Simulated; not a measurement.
# O2Co4, PBE: a self-consistent calculation at fixed positions

Program: an electronic-structure code (development build), plane waves with its own PAW datasets. The cell is a known structure type with other elements put in, then strained and with its atoms displaced. It was generated, and needn't be a real material.

## Input

Lengths are in Å, energies in eV and positions fractional. Keys for the starting density, mixing and convergence are left out.

```yaml
crystal:
  lattice:
    - [-0.145393, 3.110256, 2.965688]
    - [2.91655, 0.047359, 2.772936]
    - [3.062659, 3.063614, -0.098751]
  atoms:
    - { symbol: O, position: [0.016423, 0.007881, 0.993461] }
    - { symbol: O, position: [0.236324, 0.263918, 0.253625] }
    - { symbol: Co, position: [0.626821, 0.6375, 0.62685] }
    - { symbol: Co, position: [0.130217, 0.615687, 0.621577] }
    - { symbol: Co, position: [0.609001, 0.633343, 0.103583] }
    - { symbol: Co, position: [0.633818, 0.11795, 0.617563] }
kpoints:
  mp_grid: { grid: [5, 5, 5], shift: [0.5, 0.5, 0.5] }
magnetization:
  spin_polarized: false
scf:
  occupations: { method: gaussian, width: 0.0136 }
  lower_state_search: "off"
hamiltonian:
  pseudopotentials: { kind: paw }
  xc: pbe
basis:
  ecutwfc: 420
```

## Result

- Free energy: -21625.2560 eV per cell, -3604.2093 eV per atom (its zero depends on the PAW datasets)
- Energy extrapolated to zero smearing: -21625.2550 eV per cell
- Valence electrons: 80
- k-points at the start of the run: 63
- Spin: not polarised

Electrons near each atom are the smooth valence density's integral over a sphere (radii in Å: O 0.95, Co 1.39). The spheres may overlap, only waves up to 11 Å⁻¹ are summed, and the values aren't ionic charges.

| Atom | Electrons |
|---|---|
| O 1 | 5.41 |
| O 2 | 5.41 |
| Co 3 | 18.15 |
| Co 4 | 17.54 |
| Co 5 | 17.75 |
| Co 6 | 18.27 |

Long-wave Fourier components of the smooth valence density, as its integral over the cell times exp(-iG·r), in electrons:

| h k l | d, Å | Re | Im |
|---|---|---|---|
| 1 0 0 | 3.628 | -14.7 | 13.4 |
| 0 0 1 | 3.553 | -13.8 | 15.4 |
| 1 1 1 | 3.397 | -10.5 | -18.0 |
| 0 1 0 | 3.324 | -13.3 | 14.9 |
| 1 0 1 | 3.062 | -3.24 | -0.93 |
| 0 1 1 | 3.051 | -2.33 | 0.45 |
| 1 1 0 | 2.907 | -0.78 | -0.57 |
| 1 0 -1 | 2.215 | 6.75 | -0.22 |
| 1 1 2 | 2.164 | 7.12 | -0.83 |
| 1 -1 0 | 2.159 | 6.53 | 4.59 |
| 2 1 1 | 2.142 | 6.19 | 3.21 |
| 0 1 -1 | 2.076 | 6.49 | 1.08 |
| 1 2 1 | 2.009 | 6.09 | 2.45 |
| 1 -1 -1 | 1.889 | 17.0 | 13.1 |

This state isn't known to be the ground state.
